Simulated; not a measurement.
# Cr4Sn8, r2SCAN: a self-consistent calculation at fixed positions

Program: an electronic-structure code (development build), plane waves with its own PAW datasets. The cell is strained, with displaced atoms. It was generated, and needn't be a real material.

## Input

Lengths are in Å, energies in eV and positions fractional. Keys for the starting density, mixing and convergence are left out.

```yaml
crystal:
  lattice:
    - [-0.001766, 5.438853, -0.006619]
    - [0.020022, -2.730665, 9.202408]
    - [4.743459, 2.717888, 0.006512]
  atoms:
    - { symbol: Cr, position: [0.875083, 0.751329, 0.987115] }
    - { symbol: Cr, position: [0.097296, 0.269385, 0.025909] }
    - { symbol: Cr, position: [0.362647, 0.766459, 0.497131] }
    - { symbol: Cr, position: [0.126845, 0.231867, 0.441963] }
    - { symbol: Sn, position: [0.560487, 0.156902, 0.001138] }
    - { symbol: Sn, position: [0.456755, 0.831691, 0.999567] }
    - { symbol: Sn, position: [0.611708, 0.312885, 0.500463] }
    - { symbol: Sn, position: [0.858532, 0.644203, 0.482891] }
    - { symbol: Sn, position: [0.805195, 0.002828, 0.356486] }
    - { symbol: Sn, position: [0.176655, 0.019233, 0.705063] }
    - { symbol: Sn, position: [0.427502, 0.518041, 0.228512] }
    - { symbol: Sn, position: [0.016282, 0.485017, 0.904539] }
kpoints:
  mp_grid: { grid: [4, 2, 4], shift: [0.0, 0.0, 0.0] }
magnetization:
  spin_polarized: false
scf:
  occupations: { method: fermi_dirac, width: 0.0313 }
  lower_state_search: "off"
hamiltonian:
  pseudopotentials: { kind: paw }
  xc: r2scan
basis:
  ecutwfc: 500
```

## Result

- Free energy: -61834.1574 eV per cell, -5152.8464 eV per atom (its zero depends on the PAW datasets)
- Energy extrapolated to zero smearing: -61834.1380 eV per cell
- Valence electrons: 168
- k-points at the start of the run: 20
- Spin: not polarised

Electrons near each atom are the smooth valence density's integral over a sphere (radii in Å: Cr 1.40, Sn 1.40). The spheres may overlap, only waves up to 11 Å⁻¹ are summed, and the values aren't ionic charges.

| Atom | Electrons |
|---|---|
| Cr 1 | 13.41 |
| Cr 2 | 13.52 |
| Cr 3 | 13.43 |
| Cr 4 | 13.52 |
| Sn 5 | 12.35 |
| Sn 6 | 12.35 |
| Sn 7 | 12.38 |
| Sn 8 | 12.28 |
| Sn 9 | 12.38 |
| Sn 10 | 12.35 |
| Sn 11 | 12.37 |
| Sn 12 | 12.35 |

Long-wave Fourier components of the smooth valence density, as its integral over the cell times exp(-iG·r), in electrons:

| h k l | d, Å | Re | Im |
|---|---|---|---|
| 0 1 0 | 9.199 | 1.98 | -2.72 |
| 0 0 1 | 4.744 | 1.32 | -9.35 |
| 0 2 0 | 4.599 | -23.3 | -4.07 |
| 1 -1 0 | 4.577 | 4.02 | 5.67 |
| 1 -1 1 | 4.570 | 12.8 | -5.88 |
| 1 0 1 | 4.569 | 11.7 | 11.9 |
| 1 0 0 | 4.567 | 6.02 | -4.60 |
| 0 1 1 | 4.224 | -4.67 | 7.56 |
| 0 1 -1 | 4.209 | 1.38 | -5.40 |
| 1 -2 0 | 3.748 | -3.31 | 12.3 |
| 1 -2 1 | 3.739 | 2.43 | -13.8 |
| 1 1 1 | 3.739 | -14.7 | -1.83 |
| 1 1 0 | 3.733 | -13.3 | -8.57 |
| 0 2 1 | 3.309 | -2.47 | 8.59 |

This state isn't known to be the ground state.
